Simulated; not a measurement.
# As4Cd4Ca2, PBE: a self-consistent calculation at fixed positions

Program: an electronic-structure code (development build), plane waves with its own PAW datasets. The cell is disordered. It was generated, and needn't be a real material.

## Input

Lengths are in Å, energies in eV and positions fractional. Keys for the starting density, mixing and convergence are left out.

```yaml
crystal:
  lattice:
    - [6.609056, 0.741278, 1.116048]
    - [-0.587529, 6.23813, -1.014002]
    - [-0.46826, -0.490439, 6.591178]
  atoms:
    - { symbol: As, position: [0.304382, 0.473262, 0.793422] }
    - { symbol: As, position: [0.570775, 0.1551, 0.67137] }
    - { symbol: As, position: [0.108114, 0.32733, 0.105265] }
    - { symbol: As, position: [0.280289, 0.641936, 0.451428] }
    - { symbol: Cd, position: [0.272503, 0.927367, 0.865159] }
    - { symbol: Cd, position: [0.333828, 0.079665, 0.328617] }
    - { symbol: Cd, position: [0.788529, 0.399615, 0.422149] }
    - { symbol: Cd, position: [0.706923, 0.075086, 0.033129] }
    - { symbol: Ca, position: [0.898321, 0.885055, 0.391352] }
    - { symbol: Ca, position: [0.783824, 0.555287, 0.921712] }
kpoints:
  mp_grid: { grid: [3, 3, 3], shift: [0.0, 0.5, 0.5] }
magnetization:
  spin_polarized: false
scf:
  occupations: { method: fermi_dirac }
  lower_state_search: "off"
hamiltonian:
  pseudopotentials: { kind: paw }
  xc: pbe
basis:
  ecutwfc: 420
```

## Result

- Free energy: -56076.5520 eV per cell, -5607.6552 eV per atom (its zero depends on the PAW datasets)
- Energy extrapolated to zero smearing: -56076.4669 eV per cell
- Valence electrons: 160
- k-points at the start of the run: 14
- Spin: not polarised

Electrons near each atom are the smooth valence density's integral over a sphere (radii in Å: As 1.40, Cd 1.40, Ca 1.40). The spheres may overlap, only waves up to 11 Å⁻¹ are summed, and the values aren't ionic charges.

| Atom | Electrons |
|---|---|
| As 1 | 13.85 |
| As 2 | 14.01 |
| As 3 | 13.87 |
| As 4 | 13.74 |
| Cd 5 | 18.67 |
| Cd 6 | 18.66 |
| Cd 7 | 18.73 |
| Cd 8 | 18.74 |
| Ca 9 | 8.39 |
| Ca 10 | 8.37 |

Long-wave Fourier components of the smooth valence density, as its integral over the cell times exp(-iG·r), in electrons:

| h k l | d, Å | Re | Im |
|---|---|---|---|
| 1 0 0 | 6.717 | -12.5 | -14.1 |
| 0 0 1 | 6.431 | 0.97 | -3.39 |
| 0 1 0 | 6.184 | 11.4 | -25.9 |
| 0 1 -1 | 5.064 | 25.3 | -0.33 |
| 1 0 1 | 4.863 | 13.6 | -17.7 |
| 1 1 0 | 4.574 | -1.96 | 2.91 |
| 1 -1 0 | 4.525 | -35.6 | -10.3 |
| 1 0 -1 | 4.455 | -2.56 | 17.3 |
| 1 -1 1 | 4.165 | 7.17 | 15.2 |
| 0 1 1 | 4.027 | 5.64 | -9.51 |
| 1 1 -1 | 3.932 | 1.42 | -12.9 |
| 1 1 1 | 3.552 | -27.5 | 13.2 |
| 1 -1 -1 | 3.364 | 3.83 | 22.7 |
| 2 0 0 | 3.359 | -59.1 | 15.9 |

This state isn't known to be the ground state.
